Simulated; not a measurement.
# Mo2Zn2O8, r2SCAN: a self-consistent calculation at fixed positions

Program: an electronic-structure code (development build), plane waves with its own PAW datasets. The cell is a slab in vacuum. It was generated, and needn't be a real material.

## Input

Lengths are in Å, energies in eV and positions fractional. Keys for the starting density, mixing and convergence are left out.

```yaml
crystal:
  lattice:
    - [5.06573, 0.0, 0.0]
    - [-0.00202, 4.8274, 0.0]
    - [0.0, 0.0, 21.51882874]
  atoms:
    - { symbol: Mo, position: [0.264192, 0.982505, 0.4385302] }
    - { symbol: Mo, position: [0.733009, 0.004067, 0.55503758] }
    - { symbol: Zn, position: [0.771747, 0.500948, 0.40958172] }
    - { symbol: Zn, position: [0.24622, 0.517368, 0.57520366] }
    - { symbol: O, position: [0.406667, 0.263807, 0.39500291] }
    - { symbol: O, position: [0.08352, 0.753756, 0.39594578] }
    - { symbol: O, position: [0.60902, 0.729197, 0.59662108] }
    - { symbol: O, position: [0.917804, 0.246866, 0.60499709] }
    - { symbol: O, position: [0.548121, 0.81353, 0.46595247] }
    - { symbol: O, position: [0.928961, 0.192966, 0.45885087] }
    - { symbol: O, position: [0.458213, 0.207598, 0.53065936] }
    - { symbol: O, position: [0.070635, 0.756925, 0.52618912] }
kpoints:
  mp_grid: { grid: [4, 4, 1], shift: [0.0, 0.0, 0.0] }
magnetization:
  spin_polarized: false
scf:
  occupations: { method: cold, width: 0.0598 }
  lower_state_search: "off"
hamiltonian:
  pseudopotentials: { kind: paw }
  xc: r2scan
efield:
  axis: 3
  dipole_correction: true
  amplitude: -0.127
basis:
  ecutwfc: 500
```

## Result

- Free energy: -21134.3327 eV per cell, -1761.1944 eV per atom (its zero depends on the PAW datasets)
- Energy extrapolated to zero smearing: -21134.3327 eV per cell
- Valence electrons: 100
- k-points at the start of the run: 10
- Spin: not polarised

Electrons near each atom are the smooth valence density's integral over a sphere (radii in Å: Mo 1.40, Zn 1.40, O 0.95). The spheres may overlap, only waves up to 11 Å⁻¹ are summed, and the values aren't ionic charges.

| Atom | Electrons |
|---|---|
| Mo 1 | 14.04 |
| Mo 2 | 13.69 |
| Zn 3 | 11.10 |
| Zn 4 | 11.48 |
| O 5 | 5.69 |
| O 6 | 5.82 |
| O 7 | 5.77 |
| O 8 | 5.63 |
| O 9 | 5.81 |
| O 10 | 5.66 |
| O 11 | 5.78 |
| O 12 | 5.69 |

Long-wave Fourier components of the smooth valence density, as the integral over the cell of the density times exp(-iG·r), in electrons:

| h k l | d, Å | Re | Im |
|---|---|---|---|
| 0 0 1 | 21.519 | -88.8 | -2.36 |
| 0 0 2 | 10.759 | 59.2 | 3.29 |
| 0 0 3 | 7.173 | -21.8 | -2.09 |
| 0 0 4 | 5.380 | -11.3 | -0.80 |
| 1 0 0 | 5.066 | -0.20 | 0.46 |
| 1 0 1 | 4.931 | -2.68 | -0.67 |
| 1 0 -1 | 4.931 | 3.86 | 0.42 |
| 0 1 0 | 4.827 | 5.64 | 2.00 |
| 0 1 1 | 4.710 | -6.64 | -2.37 |
| 0 1 -1 | 4.710 | -6.89 | -1.81 |
| 1 0 2 | 4.583 | 3.45 | 0.48 |
| 1 0 -2 | 4.583 | -6.48 | -1.94 |
| 0 1 2 | 4.404 | 9.56 | 3.22 |
| 0 1 -2 | 4.404 | 9.59 | 1.24 |

This state isn't known to be the ground state.
